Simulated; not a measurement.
# SnAs2S6K2, PBE: a self-consistent calculation at fixed positions

Program: an electronic-structure code (development build), plane waves with its own PAW datasets. The cell is disordered. It was generated, and needn't be a real material.

## Input

Lengths are in Å, energies in eV and positions fractional. Keys for the starting density, mixing and convergence are left out.

```yaml
crystal:
  lattice:
    - [6.631253, 0.416846, 0.10377]
    - [-0.107144, 6.061902, 0.635118]
    - [-0.321, -0.656067, 7.087752]
  atoms:
    - { symbol: Sn, position: [0.959645, 0.109383, 0.970475] }
    - { symbol: As, position: [0.837461, 0.926834, 0.497153] }
    - { symbol: As, position: [0.262685, 0.473028, 0.918675] }
    - { symbol: S, position: [0.643954, 0.861162, 0.873817] }
    - { symbol: S, position: [0.62479, 0.071642, 0.181352] }
    - { symbol: S, position: [0.867051, 0.537808, 0.907183] }
    - { symbol: S, position: [0.022918, 0.329119, 0.314829] }
    - { symbol: S, position: [0.711463, 0.298029, 0.654081] }
    - { symbol: S, position: [0.262004, 0.960872, 0.193834] }
    - { symbol: K, position: [0.293738, 0.05313, 0.625273] }
    - { symbol: K, position: [0.577513, 0.565718, 0.274834] }
kpoints:
  mp_grid: { grid: [3, 3, 3], shift: [0.0, 0.5, 0.5] }
magnetization:
  spin_polarized: false
scf:
  occupations: { method: fermi_dirac }
  lower_state_search: "off"
hamiltonian:
  pseudopotentials: { kind: paw }
  xc: pbe
basis:
  ecutwfc: 420
```

## Result

- Free energy: -24221.7041 eV per cell, -2201.9731 eV per atom (its zero depends on the PAW datasets)
- Energy extrapolated to zero smearing: -24221.5596 eV per cell
- Valence electrons: 98
- k-points at the start of the run: 14
- Spin: not polarised

Electrons near each atom are the smooth valence density's integral over a sphere (radii in Å: Sn 1.40, As 1.40, S 1.32, K 1.40). The spheres may overlap, only waves up to 11 Å⁻¹ are summed, and the values aren't ionic charges.

| Atom | Electrons |
|---|---|
| Sn 1 | 12.13 |
| As 2 | 13.57 |
| As 3 | 13.59 |
| S 4 | 5.12 |
| S 5 | 5.10 |
| S 6 | 5.12 |
| S 7 | 5.00 |
| S 8 | 5.08 |
| S 9 | 5.08 |
| K 10 | 7.87 |
| K 11 | 7.87 |

Long-wave Fourier components of the smooth valence density, as its integral over the cell times exp(-iG·r), in electrons:

| h k l | d, Å | Re | Im |
|---|---|---|---|
| 0 0 1 | 7.120 | 10.5 | 2.98 |
| 1 0 0 | 6.634 | 9.04 | 7.64 |
| 0 1 0 | 6.089 | 11.9 | -8.48 |
| 1 0 -1 | 4.943 | -0.76 | -16.1 |
| 1 0 1 | 4.769 | 7.21 | -8.17 |
| 0 1 1 | 4.661 | -11.0 | -7.05 |
| 0 1 -1 | 4.595 | -17.0 | -5.51 |
| 1 1 0 | 4.595 | 3.37 | 3.17 |
| 1 -1 0 | 4.384 | 15.1 | 19.2 |
| 1 1 -1 | 3.885 | 9.81 | 2.55 |
| 1 1 1 | 3.836 | -5.42 | -5.15 |
| 1 -1 -1 | 3.792 | -1.99 | 15.6 |
| 1 -1 1 | 3.678 | -4.48 | 13.1 |
| 0 0 2 | 3.560 | 12.9 | 10.0 |

This state isn't known to be the ground state.
